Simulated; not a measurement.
# Ge2O10Li2Ta2Rh, PBE: a self-consistent calculation at fixed positions

Program: an electronic-structure code (development build), plane waves with its own PAW datasets. The cell is a crystal's, with a point defect. It was generated, and needn't be a real material.

## Input

Lengths are in Å, energies in eV and positions fractional. Keys for the starting density, mixing and convergence are left out.

```yaml
crystal:
  lattice:
    - [3.839342, 4.084374, 0.031288]
    - [3.938105, -4.176565, -0.019311]
    - [3.78496, -0.085643, -6.727871]
  atoms:
    - { symbol: Ge, position: [0.364096, 0.631432, 0.748317] }
    - { symbol: Ge, position: [0.647381, 0.355087, 0.235599] }
    - { symbol: O, position: [0.704654, 0.700603, 0.646234] }
    - { symbol: O, position: [0.309296, 0.336007, 0.867501] }
    - { symbol: O, position: [0.280369, 0.307921, 0.347422] }
    - { symbol: O, position: [0.686105, 0.703374, 0.146858] }
    - { symbol: O, position: [0.264331, 0.771289, 0.94034] }
    - { symbol: O, position: [0.240474, 0.744664, 0.558209] }
    - { symbol: O, position: [0.784596, 0.278995, 0.061927] }
    - { symbol: O, position: [0.790374, 0.240691, 0.434285] }
    - { symbol: O, position: [0.095547, 0.955138, 0.225283] }
    - { symbol: O, position: [0.921241, 0.076478, 0.74612] }
    - { symbol: Li, position: [0.308087, 0.706894, 0.244762] }
    - { symbol: Li, position: [0.716167, 0.302717, 0.739596] }
    - { symbol: Ta, position: [0.979073, 0.000941, 0.016675] }
    - { symbol: Ta, position: [0.98289, 0.002308, 0.510938] }
    - { symbol: Rh, position: [0.43993, 0.38217, 0.053271] }
kpoints:
  mp_grid: { grid: [4, 4, 3], shift: [0.5, 0.5, 0.5] }
magnetization:
  spin_polarized: false
scf:
  occupations: { method: fermi_dirac }
  lower_state_search: "off"
hamiltonian:
  pseudopotentials: { kind: paw }
  xc: pbe
basis:
  ecutwfc: 420
```

## Result

- Free energy: -40941.9292 eV per cell, -2408.3488 eV per atom (its zero depends on the PAW datasets)
- Energy extrapolated to zero smearing: -40941.8469 eV per cell
- Valence electrons: 137
- k-points at the start of the run: 24
- Spin: not polarised

Electrons near each atom are the smooth valence density's integral over a sphere (radii in Å: Ge 1.40, O 0.95, Li 1.40, Ta 1.40, Rh 1.40). The spheres may overlap, only waves up to 11 Å⁻¹ are summed, and the values aren't ionic charges.

| Atom | Electrons |
|---|---|
| Ge 1 | 15.46 |
| Ge 2 | 15.60 |
| O 3 | 5.80 |
| O 4 | 6.03 |
| O 5 | 5.76 |
| O 6 | 5.74 |
| O 7 | 5.65 |
| O 8 | 5.72 |
| O 9 | 6.03 |
| O 10 | 5.78 |
| O 11 | 5.78 |
| O 12 | 5.78 |
| Li 13 | 3.22 |
| Li 14 | 3.34 |
| Ta 15 | 11.50 |
| Ta 16 | 11.78 |
| Rh 17 | 17.14 |

Long-wave Fourier components of the smooth valence density, as its integral over the cell times exp(-iG·r), in electrons:

| h k l | d, Å | Re | Im |
|---|---|---|---|
| 0 0 1 | 6.733 | 16.8 | -6.09 |
| 0 1 0 | 5.280 | -5.77 | -10.7 |
| 0 1 1 | 5.265 | -32.6 | -7.94 |
| 1 0 0 | 5.204 | -5.22 | -3.38 |
| 1 0 1 | 5.129 | -1.03 | -2.05 |
| 1 -1 0 | 4.129 | 28.0 | 1.93 |
| 1 1 1 | 3.887 | 6.70 | 8.36 |
| 0 1 -1 | 3.541 | 9.54 | -9.70 |
| 1 -1 -1 | 3.539 | 36.9 | -3.40 |
| 1 0 -1 | 3.537 | -24.7 | -6.58 |
| 0 1 2 | 3.526 | 26.1 | -2.50 |
| 1 -1 1 | 3.501 | -14.5 | -9.51 |
| 1 0 2 | 3.466 | 30.2 | 1.64 |
| 1 1 0 | 3.392 | 56.9 | 7.50 |

This state isn't known to be the ground state.
